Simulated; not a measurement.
# SnNbRh, HSE06: a self-consistent calculation at fixed positions

Program: an electronic-structure code (development build), plane waves with its own PAW datasets. The cell is strained, with displaced atoms. It was generated, and needn't be a real material.

## Input

Lengths are in Å, energies in eV and positions fractional. Keys for the starting density, mixing and convergence are left out.

```yaml
crystal:
  lattice:
    - [0.015294, 2.958654, 2.977731]
    - [2.962791, -0.013196, 3.00622]
    - [2.963352, 2.987705, -0.013757]
  atoms:
    - { symbol: Sn, position: [0.201145, 0.244994, 0.318117] }
    - { symbol: Nb, position: [0.939944, 0.003713, 0.038238] }
    - { symbol: Rh, position: [0.499785, 0.502637, 0.45697] }
kpoints:
  mp_grid: { grid: [3, 3, 3], shift: [0, 0, 0] }
magnetization:
  spin_polarized: false
scf:
  occupations: { method: gaussian, width: 0.0668 }
hamiltonian:
  pseudopotentials: { kind: paw }
  xc: hse06
basis:
  ecutwfc: 420
```

## Result

The hybrid ran on the mesh above. Its free energy and density were then corrected to a 5×5×5 mesh, by adding the change that a PBE run showed between the two meshes.

- Free energy: -16985.3497 eV per cell, -5661.7832 eV per atom (its zero depends on the PAW datasets)
- Valence electrons: 44
- k-points at the start of the run: 14
- Spin: not polarised

Electrons near each atom are the smooth valence density's integral over a sphere (radii in Å: Sn 1.40, Nb 1.40, Rh 1.40). The spheres may overlap, only waves up to 11 Å⁻¹ are summed, and the values aren't ionic charges.

| Atom | Electrons |
|---|---|
| Sn 1 | 13.20 |
| Nb 2 | 11.49 |
| Rh 3 | 16.68 |

Long-wave Fourier components of the smooth valence density, as the integral over the cell of the density times exp(-iG·r), in electrons:

| h k l | d, Å | Re | Im |
|---|---|---|---|
| 0 0 1 | 3.455 | -7.79 | -13.4 |
| 0 1 0 | 3.454 | -3.92 | -9.11 |
| 1 1 1 | 3.434 | -3.05 | 6.89 |
| 1 0 0 | 3.411 | -2.05 | -5.75 |
| 1 1 0 | 2.999 | 9.30 | -0.56 |
| 1 0 1 | 2.979 | 8.79 | 4.77 |
| 0 1 1 | 2.955 | 9.15 | 4.10 |
| 0 1 -1 | 2.129 | 16.1 | 1.34 |
| 1 2 1 | 2.110 | 16.7 | 1.76 |
| 1 1 2 | 2.104 | 15.1 | 0.34 |
| 1 0 -1 | 2.100 | 14.2 | 4.12 |
| 2 1 1 | 2.099 | 15.9 | 4.92 |
| 1 -1 0 | 2.093 | 16.1 | 3.19 |
| 1 2 0 | 1.813 | -4.34 | 5.27 |

This state isn't known to be the ground state.
